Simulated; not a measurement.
# Se4Cr2K2S, LDA: a self-consistent calculation at fixed positions

Program: an electronic-structure code (development build), plane waves with its own PAW datasets. The cell is a crystal's, with a point defect. It was generated, and needn't be a real material.

## Input

Lengths are in Å, energies in eV and positions fractional. Keys for the starting density, mixing and convergence are left out.

```yaml
crystal:
  lattice:
    - [3.408283, 6.052229, 0.059135]
    - [3.363887, -1.991775, 0.085451]
    - [-1.289374, 2.03019, -7.642265]
  atoms:
    - { symbol: Se, position: [0.375005, 0.359294, 0.179885] }
    - { symbol: Se, position: [0.89886, 0.820473, 0.172613] }
    - { symbol: Se, position: [0.11784, 0.152552, 0.811426] }
    - { symbol: Se, position: [0.604311, 0.662706, 0.822958] }
    - { symbol: Cr, position: [0.267466, 0.767658, 0.002719] }
    - { symbol: Cr, position: [0.764637, 0.270195, 0.029831] }
    - { symbol: K, position: [0.013784, 0.475097, 0.496688] }
    - { symbol: K, position: [0.512545, 0.981594, 0.494462] }
    - { symbol: S, position: [0.982912, 0.688339, 0.886181] }
kpoints:
  mp_grid: { grid: [3, 5, 3], shift: [0.0, 0.0, 0.0] }
magnetization:
  spin_polarized: false
scf:
  occupations: { method: fermi_dirac }
  lower_state_search: "off"
hamiltonian:
  pseudopotentials: { kind: paw }
  xc: lda
basis:
  ecutwfc: 420
```

## Result

- Free energy: -32041.0928 eV per cell, -3560.1214 eV per atom (its zero depends on the PAW datasets)
- Energy extrapolated to zero smearing: -32040.9111 eV per cell
- Valence electrons: 116
- k-points at the start of the run: 23
- Spin: not polarised

Electrons near each atom are the smooth valence density's integral over a sphere (radii in Å: Se 1.40, Cr 1.40, K 1.40, S 1.32). The spheres may overlap, only waves up to 11 Å⁻¹ are summed, and the values aren't ionic charges.

| Atom | Electrons |
|---|---|
| Se 1 | 15.01 |
| Se 2 | 15.30 |
| Se 3 | 15.37 |
| Se 4 | 14.98 |
| Cr 5 | 13.41 |
| Cr 6 | 13.24 |
| K 7 | 7.87 |
| K 8 | 7.83 |
| S 9 | 5.92 |

Long-wave Fourier components of the smooth valence density, as its integral over the cell times exp(-iG·r), in electrons:

| h k l | d, Å | Re | Im |
|---|---|---|---|
| 0 0 1 | 7.603 | 39.5 | 0.84 |
| 1 0 0 | 6.883 | 5.32 | -2.10 |
| 1 0 1 | 5.478 | 4.32 | 1.60 |
| 1 0 -1 | 4.795 | 1.85 | -1.20 |
| 0 1 -1 | 3.823 | 0.65 | 2.42 |
| 0 0 2 | 3.801 | 1.45 | -1.47 |
| 0 1 0 | 3.744 | -3.44 | 5.02 |
| 1 0 2 | 3.533 | 1.90 | 1.83 |
| 2 0 0 | 3.441 | 1.80 | 2.82 |
| 1 -1 1 | 3.413 | -0.94 | -2.80 |
| 1 1 0 | 3.314 | 1.06 | -2.43 |
| 2 0 1 | 3.305 | 16.1 | 11.3 |
| 1 1 -1 | 3.275 | -12.6 | 1.11 |
| 1 -1 0 | 3.264 | 12.3 | -0.77 |

This state isn't known to be the ground state.
